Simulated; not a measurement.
# Ir2Sn8Li2, PBE: a self-consistent calculation at fixed positions

Program: an electronic-structure code (development build), plane waves with its own PAW datasets. The cell is strained, with displaced atoms. It was generated, and needn't be a real material.

## Input

Lengths are in Å, energies in eV and positions fractional. Keys for the starting density, mixing and convergence are left out.

```yaml
crystal:
  lattice:
    - [0.00207, 6.562012, 0.0376]
    - [6.589335, 0.00207, 0.084574]
    - [3.222984, 3.249711, -5.657998]
  atoms:
    - { symbol: Ir, position: [0.286559, 0.276077, 0.468744] }
    - { symbol: Ir, position: [0.705228, 0.762777, 0.535485] }
    - { symbol: Sn, position: [0.68314, 0.507157, 0.269425] }
    - { symbol: Sn, position: [0.515054, 0.068151, 0.260241] }
    - { symbol: Sn, position: [0.019489, 0.163296, 0.305453] }
    - { symbol: Sn, position: [0.200027, 0.719209, 0.280266] }
    - { symbol: Sn, position: [0.770431, 0.303625, 0.720418] }
    - { symbol: Sn, position: [0.977034, 0.729754, 0.75054] }
    - { symbol: Sn, position: [0.440757, 0.942769, 0.742961] }
    - { symbol: Sn, position: [0.28487, 0.495289, 0.679004] }
    - { symbol: Li, position: [0.992326, 0.967529, 0.01354] }
    - { symbol: Li, position: [0.49043, 0.469034, 0.015152] }
kpoints:
  mp_grid: { grid: [3, 3, 3], shift: [0.5, 0.0, 0.5] }
magnetization:
  spin_polarized: false
scf:
  occupations: { method: cold, width: 0.0104 }
  lower_state_search: "off"
hamiltonian:
  pseudopotentials: { kind: paw }
  xc: pbe
basis:
  ecutwfc: 420
```

## Result

- Free energy: -72473.7332 eV per cell, -6039.4778 eV per atom (its zero depends on the PAW datasets)
- Energy extrapolated to zero smearing: -72473.7333 eV per cell
- Valence electrons: 152
- k-points at the start of the run: 14
- Spin: not polarised

Electrons near each atom are the smooth valence density's integral over a sphere (radii in Å: Ir 1.40, Sn 1.40, Li 1.40). The spheres may overlap, only waves up to 11 Å⁻¹ are summed, and the values aren't ionic charges.

| Atom | Electrons |
|---|---|
| Ir 1 | 16.32 |
| Ir 2 | 16.11 |
| Sn 3 | 12.44 |
| Sn 4 | 12.44 |
| Sn 5 | 12.30 |
| Sn 6 | 12.31 |
| Sn 7 | 12.24 |
| Sn 8 | 12.39 |
| Sn 9 | 12.44 |
| Sn 10 | 12.54 |
| Li 11 | 2.72 |
| Li 12 | 3.07 |

Long-wave Fourier components of the smooth valence density, as its integral over the cell times exp(-iG·r), in electrons:

| h k l | d, Å | Re | Im |
|---|---|---|---|
| 0 1 0 | 5.772 | -4.57 | 1.64 |
| 1 0 0 | 5.719 | -8.98 | -3.38 |
| 0 0 1 | 5.717 | -39.6 | -0.42 |
| 1 0 1 | 5.663 | 0.26 | 5.93 |
| 0 1 1 | 5.646 | -7.49 | -3.14 |
| 1 1 1 | 4.650 | 9.06 | -9.91 |
| 1 -1 0 | 4.648 | 2.70 | -5.51 |
| 1 1 0 | 3.655 | -10.4 | 2.97 |
| 1 -1 1 | 3.624 | -20.7 | -16.7 |
| 1 -1 -1 | 3.589 | -13.5 | -0.60 |
| 1 1 2 | 3.562 | -13.7 | 6.08 |
| 0 1 -1 | 3.336 | 14.1 | 7.66 |
| 1 0 -1 | 3.312 | 7.68 | 2.19 |
| 0 2 1 | 3.294 | -4.02 | -5.39 |

This state isn't known to be the ground state.
